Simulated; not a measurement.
# N6FeC6Ag3, r2SCAN: a self-consistent calculation at fixed positions

Program: an electronic-structure code (development build), plane waves with its own PAW datasets. The cell is strained, with displaced atoms. It was generated, and needn't be a real material.

## Input

Lengths are in Å, energies in eV and positions fractional. Keys for the starting density, mixing and convergence are left out.

```yaml
crystal:
  lattice:
    - [6.771758, 0.007228, -0.184387]
    - [-3.379619, 5.597983, 0.250555]
    - [-0.206413, 0.204704, 7.471402]
  atoms:
    - { symbol: "N", position: [0.346932, 0.000273, 0.266758] }
    - { symbol: "N", position: [0.000441, 0.346731, 0.269805] }
    - { symbol: "N", position: [0.655481, 0.656861, 0.270756] }
    - { symbol: "N", position: [0.002128, 0.658248, 0.730982] }
    - { symbol: "N", position: [0.656923, 0.002105, 0.733214] }
    - { symbol: "N", position: [0.341732, 0.342573, 0.731387] }
    - { symbol: Fe, position: [0.002448, 0.000133, 0.000283] }
    - { symbol: C, position: [0.2232, 0.999807, 0.155841] }
    - { symbol: C, position: [0.001565, 0.230372, 0.158427] }
    - { symbol: C, position: [0.776353, 0.775943, 0.157908] }
    - { symbol: C, position: [0.000836, 0.77338, 0.842367] }
    - { symbol: C, position: [0.772818, 0.998218, 0.842982] }
    - { symbol: C, position: [0.230038, 0.225195, 0.842858] }
    - { symbol: Ag, position: [0.503173, 0.002301, 0.504425] }
    - { symbol: Ag, position: [0.997634, 0.501902, 0.497008] }
    - { symbol: Ag, position: [0.498738, 0.499221, 0.497547] }
kpoints:
  mp_grid: { grid: [3, 3, 3], shift: [0.5, 0.5, 0.0] }
magnetization:
  spin_polarized: false
scf:
  occupations: { method: fermi_dirac, width: 0.0252 }
  lower_state_search: "off"
hamiltonian:
  pseudopotentials: { kind: paw }
  xc: r2scan
basis:
  ecutwfc: 500
```

## Result

- Free energy: -31108.9915 eV per cell, -1944.3120 eV per atom (its zero depends on the PAW datasets)
- Energy extrapolated to zero smearing: -31108.9714 eV per cell
- Valence electrons: 127
- k-points at the start of the run: 14
- Spin: not polarised

Electrons near each atom are the smooth valence density's integral over a sphere (radii in Å: N 1.02, Fe 1.40, C 1.06, Ag 1.40). The spheres may overlap, only waves up to 11 Å⁻¹ are summed, and the values aren't ionic charges.

| Atom | Electrons |
|---|---|
| N 1 | 5.44 |
| N 2 | 5.35 |
| N 3 | 5.47 |
| N 4 | 5.35 |
| N 5 | 5.55 |
| N 6 | 5.54 |
| Fe 7 | 17.38 |
| C 8 | 4.74 |
| C 9 | 4.53 |
| C 10 | 4.73 |
| C 11 | 4.56 |
| C 12 | 4.85 |
| C 13 | 4.88 |
| Ag 14 | 18.24 |
| Ag 15 | 18.07 |
| Ag 16 | 18.23 |

Long-wave Fourier components of the smooth valence density, as the integral over the cell of the density times exp(-iG·r), in electrons:

| h k l | d, Å | Re | Im |
|---|---|---|---|
| 0 0 1 | 7.454 | -28.9 | -0.13 |
| 1 0 0 | 5.800 | 5.44 | 0.11 |
| 1 -1 0 | 5.777 | 5.27 | -0.56 |
| 0 1 0 | 5.595 | 5.36 | -0.11 |
| 1 -1 -1 | 4.744 | 33.9 | 0.31 |
| 1 0 -1 | 4.619 | 33.7 | -0.20 |
| 0 1 1 | 4.600 | 34.0 | 1.20 |
| 1 0 1 | 4.538 | 33.7 | -1.26 |
| 1 -1 1 | 4.408 | 33.3 | -0.33 |
| 0 1 -1 | 4.360 | 33.3 | -1.01 |
| 0 0 2 | 3.727 | 26.6 | 0.29 |
| 2 -1 0 | 3.382 | -15.7 | -1.59 |
| 1 1 0 | 3.272 | -15.3 | 0.67 |
| 1 -2 0 | 3.260 | -15.0 | 0.11 |

This state isn't known to be the ground state. Spin polarisation was switched off, and a magnetic state may lie much lower.
